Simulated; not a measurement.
# OI, a composed functional: a self-consistent calculation at fixed positions

Program: an electronic-structure code (development build), plane waves with its own PAW datasets. The system is an isolated atom, molecule or cluster in a periodic box.

## Input

Lengths are in Å, energies in eV and positions fractional. Keys for the starting density, mixing and convergence are left out.

```yaml
crystal:
  lattice:
    - [12.638624, 0.0, 0.0]
    - [0.0, 11.58397, 0.0]
    - [0.0, 0.0, 12.501762]
  atoms:
    - { symbol: O, position: [0.447195703, 0.525611749, 0.557150473], spin: 1.0 }
    - { symbol: I, position: [0.552804297, 0.474388251, 0.442849527] }
kpoints:
  mp_grid: { grid: [1, 1, 1], shift: [0.0, 0.0, 0.0] }
magnetization:
  spin_polarized: true
scf:
  occupations: { method: fermi_dirac, width: 0.079 }
hamiltonian:
  pseudopotentials: { kind: paw }
  xc: { exchange: { rpw86: 0.44, pbe: 0.56 }, correlation: pbe }
basis:
  ecutwfc: 420
```

## Result

- Free energy: -8102.2631 eV per cell, -4051.1316 eV per atom (its zero depends on the PAW datasets)
- Energy extrapolated to zero smearing: -8102.2084 eV per cell
- Valence electrons: 23
- k-points at the start of the run: 1
- Spin: collinear
- Total spin moment of the cell: about 1.0 μB

Electrons near each atom are the smooth valence density's integral over a sphere (radii in Å: O 0.95, I 1.40). The spheres may overlap, only waves up to 11 Å⁻¹ are summed, and the values aren't ionic charges. The spin moments are the program's own, from other spheres that don't overlap.

| Atom | Electrons | Spin moment, μB |
|---|---|---|
| O 1 | 5.33 | 0.57 |
| I 2 | 14.96 | 0.08 |

Long-wave Fourier components of the smooth valence density, as its integral over the cell times exp(-iG·r), in electrons:

| h k l | d, Å | Re | Im |
|---|---|---|---|
| 1 0 0 | 12.639 | -21.1 | 3.27 |
| 0 0 1 | 12.502 | -20.9 | -3.52 |
| 0 1 0 | 11.584 | -21.9 | -1.59 |
| 1 0 1 | 8.888 | 21.5 | 0.26 |
| 1 0 -1 | 8.888 | 16.7 | -6.16 |
| 1 1 0 | 8.540 | 21.1 | -1.62 |
| 1 -1 0 | 8.540 | 18.9 | -4.52 |
| 0 1 1 | 8.497 | 18.6 | 4.74 |
| 0 1 -1 | 8.497 | 21.0 | -1.87 |
| 1 1 1 | 7.052 | -20.4 | -1.71 |
| 1 1 -1 | 7.052 | -18.0 | 4.63 |
| 1 -1 1 | 7.052 | -20.6 | 1.21 |
| 1 -1 -1 | 7.052 | -13.8 | 6.95 |
| 2 0 0 | 6.319 | 16.1 | -5.48 |

This state isn't known to be the ground state.
